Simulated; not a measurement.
# OBr2, PBE: a self-consistent calculation at fixed positions

Program: an electronic-structure code (development build), plane waves with its own PAW datasets. The system is an isolated atom, molecule or cluster in a periodic box.

## Input

Lengths are in Å, energies in eV and positions fractional. Keys for the starting density, mixing and convergence are left out.

```yaml
crystal:
  lattice:
    - [13.968918, 0.0, 0.0]
    - [0.0, 11.976665, 0.0]
    - [0.0, 0.0, 12.356433]
  atoms:
    - { symbol: O, position: [0.480247687, 0.474817761, 0.446986327] }
    - { symbol: Br, position: [0.604610969, 0.461159835, 0.52600558] }
    - { symbol: Br, position: [0.395389031, 0.538840165, 0.553013673] }
kpoints:
  mp_grid: { grid: [1, 1, 1], shift: [0.0, 0.0, 0.0] }
magnetization:
  spin_polarized: false
scf:
  occupations: { method: fixed }
  lower_state_search: "off"
hamiltonian:
  pseudopotentials: { kind: paw }
  xc: pbe
basis:
  ecutwfc: 420
```

## Result

- Free energy: -6130.0812 eV per cell, -2043.3604 eV per atom (its zero depends on the PAW datasets)
- Valence electrons: 20
- k-points at the start of the run: 1
- Spin: not polarised

Electrons near each atom are the smooth valence density's integral over a sphere (radii in Å: O 0.95, Br 1.40). The spheres may overlap, only waves up to 11 Å⁻¹ are summed, and the values aren't ionic charges.

| Atom | Electrons |
|---|---|
| O 1 | 5.41 |
| Br 2 | 5.94 |
| Br 3 | 6.02 |

Long-wave Fourier components of the smooth valence density, as its integral over the cell times exp(-iG·r), in electrons:

| h k l | d, Å | Re | Im |
|---|---|---|---|
| 1 0 0 | 13.969 | -16.5 | -0.73 |
| 0 0 1 | 12.356 | -18.3 | 1.23 |
| 0 1 0 | 11.977 | -18.6 | -0.95 |
| 1 0 1 | 9.255 | 15.5 | -0.03 |
| 1 0 -1 | 9.255 | 14.7 | 1.09 |
| 1 1 0 | 9.092 | 17.1 | 1.63 |
| 1 -1 0 | 9.092 | 13.7 | -0.20 |
| 0 1 1 | 8.600 | 16.5 | -0.10 |
| 0 1 -1 | 8.600 | 17.5 | 1.96 |
| 1 1 1 | 7.323 | -15.6 | -0.58 |
| 1 1 -1 | 7.323 | -15.8 | -2.25 |
| 1 -1 1 | 7.323 | -13.4 | 0.36 |
| 1 -1 -1 | 7.323 | -11.7 | 0.37 |
| 2 0 0 | 6.984 | 8.54 | 1.35 |

This state isn't known to be the ground state.
